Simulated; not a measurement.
# Cd2Ga4C4, PBE0: a self-consistent calculation at fixed positions

Program: an electronic-structure code (development build), plane waves with its own PAW datasets. The cell is a known structure type with other elements put in, at an estimated volume. It was generated, and needn't be a real material.

## Input

Lengths are in Å, energies in eV and positions fractional. Keys for the starting density, mixing and convergence are left out.

```yaml
crystal:
  lattice:
    - [6.010498, 0.0, 0.0]
    - [0.0, 6.010498, 0.0]
    - [0.0, 0.0, 3.979055]
  atoms:
    - { symbol: Cd, position: [0.0, 0.0, 0.0] }
    - { symbol: Cd, position: [0.5, 0.5, 0.0] }
    - { symbol: Ga, position: [0.3626, 0.8626, 0.5] }
    - { symbol: Ga, position: [0.1374, 0.3626, 0.5] }
    - { symbol: Ga, position: [0.6374, 0.1374, 0.5] }
    - { symbol: Ga, position: [0.8626, 0.6374, 0.5] }
    - { symbol: C, position: [0.162, 0.662, 0.5] }
    - { symbol: C, position: [0.338, 0.162, 0.5] }
    - { symbol: C, position: [0.838, 0.338, 0.5] }
    - { symbol: C, position: [0.662, 0.838, 0.5] }
kpoints:
  mp_grid: { grid: [2, 2, 3], shift: [0, 0, 0] }
magnetization:
  spin_polarized: false
scf:
  occupations: { method: methfessel_paxton, width: 0.2378 }
hamiltonian:
  pseudopotentials: { kind: paw }
  xc: pbe0
basis:
  ecutwfc: 420
```

## Result

The hybrid ran on the mesh above. Its free energy and density were then corrected to a 3×3×5 mesh, by adding the change that a PBE run showed between the two meshes.

- Free energy: -32636.6400 eV per cell, -3263.6640 eV per atom (its zero depends on the PAW datasets)
- Valence electrons: 108
- k-points at the start of the run: 6
- Spin: not polarised

Electrons near each atom are the smooth valence density's integral over a sphere (radii in Å: Cd 1.40, Ga 1.40, C 1.06). The spheres may overlap, only waves up to 11 Å⁻¹ are summed, and the values aren't ionic charges.

| Atom | Electrons |
|---|---|
| Cd 1 | 18.52 |
| Cd 2 | 18.52 |
| Ga 3 | 13.73 |
| Ga 4 | 13.73 |
| Ga 5 | 13.73 |
| Ga 6 | 13.73 |
| C 7 | 4.27 |
| C 8 | 4.27 |
| C 9 | 4.27 |
| C 10 | 4.27 |

Long-wave Fourier components of the smooth valence density, as its integral over the cell times exp(-iG·r), in electrons:

| h k l | d, Å | Re | Im |
|---|---|---|---|
| 1 1 0 | 4.250 | 10.7 | 0.00 |
| 1 -1 0 | 4.250 | 10.7 | 0.00 |
| 0 0 1 | 3.979 | -22.8 | 0.00 |
| 0 2 0 | 3.005 | 16.6 | 0.00 |
| 2 0 0 | 3.005 | 16.6 | 0.00 |
| 1 1 1 | 2.905 | 44.0 | 0.00 |
| 1 1 -1 | 2.905 | 44.0 | 0.00 |
| 1 -1 1 | 2.905 | 44.0 | 0.00 |
| 1 -1 -1 | 2.905 | 44.0 | 0.00 |
| 1 2 0 | 2.688 | 18.7 | 0.00 |
| 1 -2 0 | 2.688 | -18.7 | 0.00 |
| 2 1 0 | 2.688 | -18.7 | 0.00 |
| 2 -1 0 | 2.688 | 18.7 | 0.00 |
| 0 2 1 | 2.398 | 30.8 | 0.00 |

This state isn't known to be the ground state.
